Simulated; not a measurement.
# Tl3U, r2SCAN: a self-consistent calculation at fixed positions

Program: an electronic-structure code (development build), plane waves with its own PAW datasets. The cell matches entry 1527859 of the Crystallography Open Database, at 1.036 times its volume per atom.

## Input

Lengths are in Å, energies in eV and positions fractional. Keys for the starting density, mixing and convergence are left out.

```yaml
crystal:
  lattice:
    - [4.744181, 0.0, 0.0]
    - [0.0, 4.744181, 0.0]
    - [0.0, 0.0, 4.744181]
  atoms:
    - { symbol: Tl, position: [0.0, 0.5, 0.5] }
    - { symbol: Tl, position: [0.5, 0.0, 0.5] }
    - { symbol: Tl, position: [0.5, 0.5, 0.0] }
    - { symbol: U, position: [0.0, 0.0, 0.0] }
kpoints:
  mp_grid: { grid: [4, 4, 4], shift: [0.0, 0.0, 0.0] }
magnetization:
  spin_polarized: false
scf:
  occupations: { method: methfessel_paxton, width: 0.0555 }
  lower_state_search: standard
hamiltonian:
  pseudopotentials: { kind: paw }
  xc: r2scan
basis:
  ecutwfc: 500
```

## Result

- Free energy: -48473.7041 eV per cell, -12118.4260 eV per atom (its zero depends on the PAW datasets)
- Energy extrapolated to zero smearing: -48473.7038 eV per cell
- Valence electrons: 53
- k-points at the start of the run: 10
- Spin: not polarised

Electrons near each atom are the smooth valence density's integral over a sphere (radii in Å: Tl 1.40, U 1.40). The spheres may overlap, only waves up to 11 Å⁻¹ are summed, and the values aren't ionic charges.

| Atom | Electrons |
|---|---|
| Tl 1 | 11.38 |
| Tl 2 | 11.38 |
| Tl 3 | 11.38 |
| U 4 | 10.77 |

Long-wave Fourier components of the smooth valence density, as the integral over the cell of the density times exp(-iG·r), in electrons:

| h k l | d, Å | Re | Im |
|---|---|---|---|
| 0 0 1 | 4.744 | -0.58 | 0.00 |
| 0 1 0 | 4.744 | -0.58 | 0.00 |
| 1 0 0 | 4.744 | -0.58 | 0.00 |
| 0 1 1 | 3.355 | -1.46 | 0.00 |
| 0 1 -1 | 3.355 | -1.46 | 0.00 |
| 1 0 1 | 3.355 | -1.46 | 0.00 |
| 1 0 -1 | 3.355 | -1.46 | 0.00 |
| 1 1 0 | 3.355 | -1.46 | 0.00 |
| 1 -1 0 | 3.355 | -1.46 | 0.00 |
| 1 1 1 | 2.739 | 23.2 | 0.00 |
| 1 1 -1 | 2.739 | 23.2 | 0.00 |
| 1 -1 1 | 2.739 | 23.2 | 0.00 |
| 1 -1 -1 | 2.739 | 23.2 | 0.00 |
| 0 0 2 | 2.372 | 18.7 | 0.00 |

This state isn't known to be the ground state.
